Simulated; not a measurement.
# Au4Si4, PBE with spin-orbit coupling: a self-consistent calculation at fixed positions

Program: an electronic-structure code (development build), plane waves with its own PAW datasets. The cell is a known structure type with other elements put in, then strained and with its atoms displaced. It was generated, and needn't be a real material.

## Input

Lengths are in Å, energies in eV and positions fractional. Keys for the starting density, mixing and convergence are left out.

```yaml
crystal:
  lattice:
    - [5.112651, -0.018828, 0.006123]
    - [-0.018828, 4.969907, -0.011872]
    - [0.006123, -0.011872, 4.838854]
  atoms:
    - { symbol: Au, position: [0.166899, 0.158646, 0.113699] }
    - { symbol: Au, position: [0.365114, 0.885005, 0.682581] }
    - { symbol: Au, position: [0.605745, 0.332674, 0.897004] }
    - { symbol: Au, position: [0.815197, 0.657633, 0.364499] }
    - { symbol: Si, position: [0.847145, 0.82572, 0.817808] }
    - { symbol: Si, position: [0.688471, 0.137034, 0.320693] }
    - { symbol: Si, position: [0.357381, 0.642957, 0.180943] }
    - { symbol: Si, position: [0.192478, 0.309781, 0.623626] }
kpoints:
  mp_grid: { grid: [4, 4, 4], shift: [0.0, 0.0, 0.5] }
magnetization:
  noncollinear: true
  spin_orbit: true
scf:
  occupations: { method: fermi_dirac, width: 0.1418 }
hamiltonian:
  pseudopotentials: { kind: paw_fr }
  xc: pbe
basis:
  ecutwfc: 420
```

## Result

- Free energy: -55285.4842 eV per cell, -6910.6855 eV per atom (its zero depends on the PAW datasets)
- Energy extrapolated to zero smearing: -55285.3582 eV per cell
- Valence electrons: 92
- k-points at the start of the run: 32
- Spin: spinor wavefunctions, with every site's spin moment under 0.01 μB

Electrons near each atom are the smooth valence density's integral over a sphere (radii in Å: Au 1.40, Si 1.40). The spheres may overlap, only waves up to 11 Å⁻¹ are summed, and the values aren't ionic charges.

| Atom | Electrons |
|---|---|
| Au 1 | 18.18 |
| Au 2 | 18.20 |
| Au 3 | 18.26 |
| Au 4 | 18.15 |
| Si 5 | 3.46 |
| Si 6 | 3.60 |
| Si 7 | 3.49 |
| Si 8 | 3.62 |

Long-wave Fourier components of the smooth valence density, as its integral over the cell times exp(-iG·r), in electrons:

| h k l | d, Å | Re | Im |
|---|---|---|---|
| 1 0 0 | 5.112 | -8.90 | -1.24 |
| 0 1 0 | 4.970 | 4.19 | -3.35 |
| 0 0 1 | 4.839 | 6.73 | 1.16 |
| 1 -1 0 | 3.577 | 6.38 | -23.8 |
| 1 1 0 | 3.550 | -6.90 | -19.5 |
| 1 0 1 | 3.519 | 2.42 | -25.5 |
| 1 0 -1 | 3.510 | -9.15 | 14.3 |
| 0 1 -1 | 3.475 | 0.95 | -31.6 |
| 0 1 1 | 3.459 | 0.54 | -19.6 |
| 1 -1 1 | 2.884 | 9.17 | -23.7 |
| 1 -1 -1 | 2.869 | 6.55 | 18.1 |
| 1 1 -1 | 2.865 | 12.6 | -13.9 |
| 1 1 1 | 2.860 | 12.0 | 17.3 |
| 2 0 0 | 2.556 | -11.8 | -0.82 |

This state isn't known to be the ground state.
